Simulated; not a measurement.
# Rh2PbClPr3Si4Li4, PBE: a self-consistent calculation at fixed positions

Program: an electronic-structure code (development build), plane waves with its own PAW datasets. The cell is a stack of two films. It was generated, and needn't be a real material.

## Input

Lengths are in Å, energies in eV and positions fractional. Keys for the starting density, mixing and convergence are left out.

```yaml
crystal:
  lattice:
    - [4.549672, 0.000299, 0.007155]
    - [-0.000441, -6.690161, -0.015221]
    - [0.015971, 0.023032, 10.124643]
  atoms:
    - { symbol: Rh, position: [0.411318, 0.318596, 0.150533] }
    - { symbol: Rh, position: [0.412625, 0.793594, 0.119736] }
    - { symbol: Pb, position: [0.86776, 0.563734, 0.120193] }
    - { symbol: Cl, position: [0.921656, 0.059502, 0.130718] }
    - { symbol: Pr, position: [0.16448, 0.708495, 0.345331] }
    - { symbol: Pr, position: [0.191652, 0.194783, 0.563917] }
    - { symbol: Pr, position: [0.640205, 0.721239, 0.851279] }
    - { symbol: Si, position: [0.661618, 0.365466, 0.366549] }
    - { symbol: Si, position: [0.672656, 0.043887, 0.356343] }
    - { symbol: Si, position: [0.728809, 0.168813, 0.768713] }
    - { symbol: Si, position: [0.184042, 0.700137, 0.652039] }
    - { symbol: Li, position: [0.659398, 0.490802, 0.583932] }
    - { symbol: Li, position: [0.708336, 0.951215, 0.599235] }
    - { symbol: Li, position: [0.177953, 0.343746, 0.800534] }
    - { symbol: Li, position: [0.243019, 0.03869, 0.78532] }
kpoints:
  mp_grid: { grid: [4, 3, 2], shift: [0.5, 0.0, 0.0] }
magnetization:
  spin_polarized: false
scf:
  occupations: { method: fermi_dirac }
  lower_state_search: "off"
hamiltonian:
  pseudopotentials: { kind: paw }
  xc: pbe
basis:
  ecutwfc: 420
```

## Result

- Free energy: -49955.7039 eV per cell, -3330.3803 eV per atom (its zero depends on the PAW datasets)
- Energy extrapolated to zero smearing: -49954.9846 eV per cell
- Valence electrons: 122
- k-points at the start of the run: 12
- Spin: not polarised

Electrons near each atom are the smooth valence density's integral over a sphere (radii in Å: Rh 1.40, Pb 1.40, Cl 1.28, Pr 1.40, Si 1.40, Li 1.40). The spheres may overlap, only waves up to 11 Å⁻¹ are summed, and the values aren't ionic charges.

| Atom | Electrons |
|---|---|
| Rh 1 | 16.03 |
| Rh 2 | 16.22 |
| Pb 3 | 12.28 |
| Cl 4 | 6.15 |
| Pr 5 | 10.53 |
| Pr 6 | 10.51 |
| Pr 7 | 10.45 |
| Si 8 | 3.52 |
| Si 9 | 3.37 |
| Si 10 | 3.32 |
| Si 11 | 3.19 |
| Li 12 | 2.96 |
| Li 13 | 3.15 |
| Li 14 | 2.98 |
| Li 15 | 3.24 |

Long-wave Fourier components of the smooth valence density, as its integral over the cell times exp(-iG·r), in electrons:

| h k l | d, Å | Re | Im |
|---|---|---|---|
| 0 0 1 | 10.124 | 15.3 | -24.2 |
| 0 1 0 | 6.690 | -6.35 | 8.88 |
| 0 1 -1 | 5.593 | -11.2 | 3.20 |
| 0 1 1 | 5.570 | -2.52 | 20.8 |
| 0 0 2 | 5.062 | -9.52 | -32.2 |
| 1 0 0 | 4.550 | -12.3 | -9.16 |
| 1 0 1 | 4.155 | -19.9 | 11.6 |
| 1 0 -1 | 4.145 | -4.94 | 1.88 |
| 0 1 -2 | 4.046 | 11.9 | -4.28 |
| 0 1 2 | 4.028 | -8.53 | 0.73 |
| 1 -1 0 | 3.762 | 5.20 | -1.65 |
| 1 1 0 | 3.762 | -5.13 | -5.93 |
| 1 -1 1 | 3.533 | -6.71 | 12.9 |
| 1 1 1 | 3.526 | 6.18 | -16.3 |

This state isn't known to be the ground state.
